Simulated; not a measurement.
# Cl2Rb2O4H8, PBE: a self-consistent calculation at fixed positions

Program: an electronic-structure code (development build), plane waves with its own PAW datasets. The cell is a known structure type with other elements put in, then strained and with its atoms displaced. It was generated, and needn't be a real material.

## Input

Lengths are in Å, energies in eV and positions fractional. Keys for the starting density, mixing and convergence are left out.

```yaml
crystal:
  lattice:
    - [5.745879, -0.026518, -0.026394]
    - [2.839387, 6.40605, 0.00295]
    - [0.919106, 3.004251, 6.306303]
  atoms:
    - { symbol: Cl, position: [0.249901, 0.127894, 0.236917] }
    - { symbol: Cl, position: [0.743457, 0.873348, 0.772598] }
    - { symbol: Rb, position: [0.316784, 0.373861, 0.482386] }
    - { symbol: Rb, position: [0.700819, 0.617078, 0.511251] }
    - { symbol: O, position: [0.984166, 0.710754, 0.300781] }
    - { symbol: O, position: [0.022279, 0.286341, 0.698886] }
    - { symbol: O, position: [0.599853, 0.473067, 0.298505] }
    - { symbol: O, position: [0.379451, 0.521619, 0.698909] }
    - { symbol: H, position: [0.987689, 0.85336, 0.313254] }
    - { symbol: H, position: [0.025914, 0.134657, 0.686629] }
    - { symbol: H, position: [0.807578, 0.368982, 0.306509] }
    - { symbol: H, position: [0.193214, 0.631096, 0.694061] }
    - { symbol: H, position: [0.593541, 0.610861, 0.139408] }
    - { symbol: H, position: [0.411711, 0.388154, 0.859781] }
    - { symbol: H, position: [0.96683, 0.786585, 0.13285] }
    - { symbol: H, position: [0.042368, 0.225905, 0.870127] }
kpoints:
  mp_grid: { grid: [4, 3, 3], shift: [0.5, 0.5, 0.0] }
magnetization:
  spin_polarized: false
scf:
  occupations: { method: fermi_dirac }
  lower_state_search: "off"
hamiltonian:
  pseudopotentials: { kind: paw }
  xc: pbe
basis:
  ecutwfc: 420
```

## Result

- Free energy: -11090.6409 eV per cell, -693.1651 eV per atom (its zero depends on the PAW datasets)
- Energy extrapolated to zero smearing: -11090.6409 eV per cell
- Valence electrons: 64
- k-points at the start of the run: 18
- Spin: not polarised

Electrons near each atom are the smooth valence density's integral over a sphere (radii in Å: Cl 1.28, Rb 1.40, O 0.95, H 0.66). The spheres may overlap, only waves up to 11 Å⁻¹ are summed, and the values aren't ionic charges.

| Atom | Electrons |
|---|---|
| Cl 1 | 6.17 |
| Cl 2 | 6.17 |
| Rb 3 | 7.94 |
| Rb 4 | 7.88 |
| O 5 | 5.94 |
| O 6 | 5.88 |
| O 7 | 5.86 |
| O 8 | 5.92 |
| H 9 | 0.86 |
| H 10 | 0.77 |
| H 11 | 0.75 |
| H 12 | 0.90 |
| H 13 | 0.76 |
| H 14 | 0.79 |
| H 15 | 0.83 |
| H 16 | 0.77 |

Long-wave Fourier components of the smooth valence density, as its integral over the cell times exp(-iG·r), in electrons:

| h k l | d, Å | Re | Im |
|---|---|---|---|
| 0 0 1 | 6.303 | -19.4 | -0.35 |
| 0 1 0 | 5.787 | -16.6 | -0.52 |
| 0 1 1 | 5.651 | 15.9 | 0.83 |
| 1 0 0 | 5.253 | -0.55 | -0.61 |
| 1 1 0 | 4.968 | -6.16 | 0.80 |
| 1 1 1 | 4.668 | 0.04 | -0.84 |
| 1 0 -1 | 4.170 | 4.40 | 0.06 |
| 1 0 1 | 3.912 | 1.63 | 0.62 |
| 0 1 -1 | 3.564 | 9.24 | 0.23 |
| 0 1 2 | 3.469 | -6.29 | 0.22 |
| 1 1 -1 | 3.420 | 2.48 | 0.38 |
| 1 2 1 | 3.407 | -4.31 | 0.54 |
| 1 -1 -1 | 3.348 | 14.4 | 1.15 |
| 1 -1 0 | 3.303 | 20.8 | -0.29 |

This state isn't known to be the ground state.
